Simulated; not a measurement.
# Y2C4S6In2Zn3, PBE: a self-consistent calculation at fixed positions

Program: an electronic-structure code (development build), plane waves with its own PAW datasets. The cell is a stack of two films. It was generated, and needn't be a real material.

## Input

Lengths are in Å, energies in eV and positions fractional. Keys for the starting density, mixing and convergence are left out.

```yaml
crystal:
  lattice:
    - [3.90901, 0.017505, 0.015506]
    - [-1.7679, 3.243436, 0.006819]
    - [0.101703, 0.108779, 25.682058]
  atoms:
    - { symbol: "Y", position: [0.935904, 0.437973, 0.027761] }
    - { symbol: "Y", position: [0.426568, 0.119968, 0.148139] }
    - { symbol: C, position: [0.841905, 0.850211, 0.100915] }
    - { symbol: C, position: [0.305529, 0.584043, 0.221304] }
    - { symbol: C, position: [0.523496, 0.686647, 0.077157] }
    - { symbol: C, position: [0.001728, 0.418457, 0.193613] }
    - { symbol: S, position: [0.392944, 0.826122, 0.423185] }
    - { symbol: In, position: [0.724472, 0.501914, 0.929581] }
    - { symbol: In, position: [0.034272, 0.144314, 0.472723] }
    - { symbol: S, position: [0.72091, 0.46113, 0.301467] }
    - { symbol: Zn, position: [0.410624, 0.814339, 0.748376] }
    - { symbol: S, position: [0.390293, 0.808279, 0.89814] }
    - { symbol: Zn, position: [0.741144, 0.452047, 0.615621] }
    - { symbol: S, position: [0.385777, 0.845387, 0.65619] }
    - { symbol: S, position: [0.720139, 0.471766, 0.774894] }
    - { symbol: S, position: [0.71935, 0.496144, 0.529424] }
    - { symbol: Zn, position: [0.404126, 0.821777, 0.33336] }
kpoints:
  mp_grid: { grid: [5, 6, 1], shift: [0.5, 0.5, 0.0] }
magnetization:
  spin_polarized: false
scf:
  occupations: { method: fermi_dirac }
  lower_state_search: "off"
hamiltonian:
  pseudopotentials: { kind: paw }
  xc: pbe
basis:
  ecutwfc: 420
```

## Result

- Free energy: -35267.7141 eV per cell, -2074.5714 eV per atom (its zero depends on the PAW datasets)
- Energy extrapolated to zero smearing: -35267.5839 eV per cell
- Valence electrons: 136
- k-points at the start of the run: 15
- Spin: not polarised

Electrons near each atom are the smooth valence density's integral over a sphere (radii in Å: Y 1.40, C 1.06, S 1.32, In 1.40, Zn 1.40). The spheres may overlap, only waves up to 11 Å⁻¹ are summed, and the values aren't ionic charges.

| Atom | Electrons |
|---|---|
| Y 1 | 8.99 |
| Y 2 | 9.01 |
| C 3 | 4.37 |
| C 4 | 4.06 |
| C 5 | 4.35 |
| C 6 | 4.25 |
| S 7 | 5.43 |
| In 8 | 11.88 |
| In 9 | 11.48 |
| S 10 | 5.27 |
| Zn 11 | 11.49 |
| S 12 | 5.54 |
| Zn 13 | 11.38 |
| S 14 | 5.35 |
| S 15 | 5.36 |
| S 16 | 5.42 |
| Zn 17 | 11.46 |

Long-wave Fourier components of the smooth valence density, as its integral over the cell times exp(-iG·r), in electrons:

| h k l | d, Å | Re | Im |
|---|---|---|---|
| 0 0 1 | 25.681 | -0.69 | -2.54 |
| 0 0 2 | 12.840 | 5.01 | -4.17 |
| 0 0 3 | 8.560 | 4.12 | -4.93 |
| 0 0 4 | 6.420 | -0.57 | 6.05 |
| 0 0 5 | 5.136 | -10.8 | 12.7 |
| 0 0 6 | 4.280 | -5.24 | 19.0 |
| 0 0 7 | 3.669 | -20.5 | -39.9 |
| 1 0 0 | 3.441 | -17.3 | 8.77 |
| 1 0 1 | 3.415 | -11.7 | 1.28 |
| 1 0 -1 | 3.405 | 9.77 | 9.12 |
| 1 0 2 | 3.332 | 28.3 | 10.3 |
| 1 0 -2 | 3.314 | 14.2 | 18.3 |
| 1 -1 0 | 3.258 | -23.8 | -6.94 |
| 0 1 0 | 3.251 | -14.0 | 12.2 |

This state isn't known to be the ground state.
